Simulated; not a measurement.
# Se2Dy2F2, LDA: a self-consistent calculation at fixed positions

Program: an electronic-structure code (development build), plane waves with its own PAW datasets. The cell is a known structure type with other elements put in, then strained and with its atoms displaced. It was generated, and needn't be a real material.

## Input

Lengths are in Å, energies in eV and positions fractional. Keys for the starting density, mixing and convergence are left out.

```yaml
crystal:
  lattice:
    - [3.983549, -0.029379, -0.009177]
    - [-0.029379, 3.955043, 0.011754]
    - [-0.016055, 0.020563, 6.940255]
  atoms:
    - { symbol: Se, position: [0.215968, 0.25725, 0.638579] }
    - { symbol: Se, position: [0.756682, 0.724197, 0.344667] }
    - { symbol: Dy, position: [0.243713, 0.27805, 0.276493], spin: 5, spin_axis: [1.0, 0.0, 0.0] }
    - { symbol: Dy, position: [0.783393, 0.702815, 0.762313], spin: 5, spin_axis: [-0.5, 0.86602, 0.0] }
    - { symbol: F, position: [0.81122, 0.223139, 0.019197] }
    - { symbol: F, position: [0.272395, 0.791814, 0.039321] }
kpoints:
  mp_grid: { grid: [5, 5, 3], shift: [0.0, 0.5, 0.0] }
magnetization:
  noncollinear: true
  spin_orbit: false
scf:
  occupations: { method: gaussian, width: 0.1587 }
hamiltonian:
  pseudopotentials: { kind: paw }
  xc: lda
basis:
  ecutwfc: 420
```

## Result

- Free energy: -33144.2958 eV per cell, -5524.0493 eV per atom (its zero depends on the PAW datasets)
- Energy extrapolated to zero smearing: -33144.1643 eV per cell
- Valence electrons: 86
- k-points at the start of the run: 38
- Spin: spinor wavefunctions
- Total spin moment of the cell: about (5.0, 8.2, 0.0) μB

Electrons near each atom are the smooth valence density's integral over a sphere (radii in Å: Se 1.40, Dy 1.40, F 0.96). The spheres may overlap, only waves up to 11 Å⁻¹ are summed, and the values aren't ionic charges. The spin moments are the program's own, under a smooth weight round each atom that overlaps its neighbours', so an atom can show some of a neighbour's spin and they needn't add up to the total.

| Atom | Electrons | Spin moment (x, y, z), μB |
|---|---|---|
| Se 1 | 15.29 | 0.04, 0.06, 0.00 |
| Se 2 | 15.19 | 0.06, 0.07, 0.00 |
| Dy 3 | 17.85 | 3.41, 3.24, 0.00 |
| Dy 4 | 17.69 | 1.25, 4.44, 0.00 |
| F 5 | 6.64 | 0.02, 0.03, 0.00 |
| F 6 | 6.63 | 0.02, 0.03, 0.00 |

Long-wave Fourier components of the smooth valence density, as its integral over the cell times exp(-iG·r), in electrons:

| h k l | d, Å | Re | Im |
|---|---|---|---|
| 0 0 1 | 6.940 | -6.19 | -3.24 |
| 1 0 0 | 3.983 | 8.40 | -0.45 |
| 0 1 0 | 3.955 | -6.95 | -0.72 |
| 0 0 2 | 3.470 | -22.1 | 1.75 |
| 1 0 -1 | 3.461 | 8.53 | 0.10 |
| 1 0 1 | 3.448 | -9.31 | 7.68 |
| 0 1 1 | 3.445 | -2.85 | 3.14 |
| 0 1 -1 | 3.427 | 10.9 | 4.98 |
| 1 -1 0 | 2.827 | 32.9 | -0.54 |
| 1 1 0 | 2.786 | -34.3 | -5.62 |
| 1 -1 -1 | 2.625 | -26.3 | 0.68 |
| 1 0 -2 | 2.622 | 15.9 | -0.86 |
| 0 1 2 | 2.616 | -7.84 | -5.72 |
| 1 -1 1 | 2.612 | -17.5 | 0.72 |

This state isn't known to be the ground state. An open f shell has many self-consistent states, and a run often ends in a higher one.
